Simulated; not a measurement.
# Pd3Tl3Lu3, HSE06: a self-consistent calculation at fixed positions

Program: an electronic-structure code (development build), plane waves with its own PAW datasets. The cell is a known structure type with other elements put in, at an estimated volume. It was generated, and needn't be a real material.

## Input

Lengths are in Å, energies in eV and positions fractional. Keys for the starting density, mixing and convergence are left out.

```yaml
crystal:
  lattice:
    - [7.664561, 0.0, 0.0]
    - [-3.832281, 6.637709, 0.0]
    - [0.0, 0.0, 3.703214]
  atoms:
    - { symbol: Pd, position: [0.0, 0.0, 0.5] }
    - { symbol: Pd, position: [0.3333, 0.6667, 0.0] }
    - { symbol: Pd, position: [0.6667, 0.3333, 0.0] }
    - { symbol: Tl, position: [0.245, 0.0, 0.0] }
    - { symbol: Tl, position: [0.755, 0.755, 0.0] }
    - { symbol: Tl, position: [0.0, 0.245, 0.0] }
    - { symbol: Lu, position: [0.585, 0.0, 0.5] }
    - { symbol: Lu, position: [0.415, 0.415, 0.5] }
    - { symbol: Lu, position: [0.0, 0.585, 0.5] }
kpoints:
  mp_grid: { grid: [2, 2, 3], shift: [0, 0, 0] }
magnetization:
  spin_polarized: false
scf:
  occupations: { method: fermi_dirac, width: 0.0242 }
hamiltonian:
  pseudopotentials: { kind: paw }
  xc: hse06
basis:
  ecutwfc: 420
```

## Result

The hybrid ran on the mesh above. Its free energy and density were then corrected to a 3×3×5 mesh, by adding the change that a PBE run showed between the two meshes.

- Free energy: -99471.3382 eV per cell, -11052.3709 eV per atom (its zero depends on the PAW datasets)
- Valence electrons: 168
- k-points at the start of the run: 6
- Spin: not polarised

Electrons near each atom are the smooth valence density's integral over a sphere (radii in Å: Pd 1.40, Tl 1.40, Lu 1.40). The spheres may overlap, only waves up to 11 Å⁻¹ are summed, and the values aren't ionic charges.

| Atom | Electrons |
|---|---|
| Pd 1 | 17.69 |
| Pd 2 | 17.42 |
| Pd 3 | 17.42 |
| Tl 4 | 11.52 |
| Tl 5 | 11.52 |
| Tl 6 | 11.52 |
| Lu 7 | 22.77 |
| Lu 8 | 22.77 |
| Lu 9 | 22.77 |

Long-wave Fourier components of the smooth valence density, as its integral over the cell times exp(-iG·r), in electrons:

| h k l | d, Å | Re | Im |
|---|---|---|---|
| 1 0 0 | 6.638 | -4.42 | 0.00 |
| 0 1 0 | 6.638 | -4.42 | 0.00 |
| 1 -1 0 | 6.638 | -4.43 | 0.00 |
| 1 1 0 | 3.832 | 9.04 | 19.9 |
| 2 -1 0 | 3.832 | 9.04 | -19.9 |
| 1 -2 0 | 3.832 | 9.04 | 19.9 |
| 0 0 1 | 3.703 | -18.4 | 0.00 |
| 2 0 0 | 3.319 | 27.9 | 0.00 |
| 0 2 0 | 3.319 | 27.9 | 0.00 |
| 2 -2 0 | 3.319 | 27.9 | 0.00 |
| 0 1 1 | 3.234 | -4.03 | 0.00 |
| 0 1 -1 | 3.234 | -4.03 | 0.00 |
| 1 0 1 | 3.234 | -4.03 | 0.00 |
| 1 0 -1 | 3.234 | -4.03 | 0.00 |

This state isn't known to be the ground state.
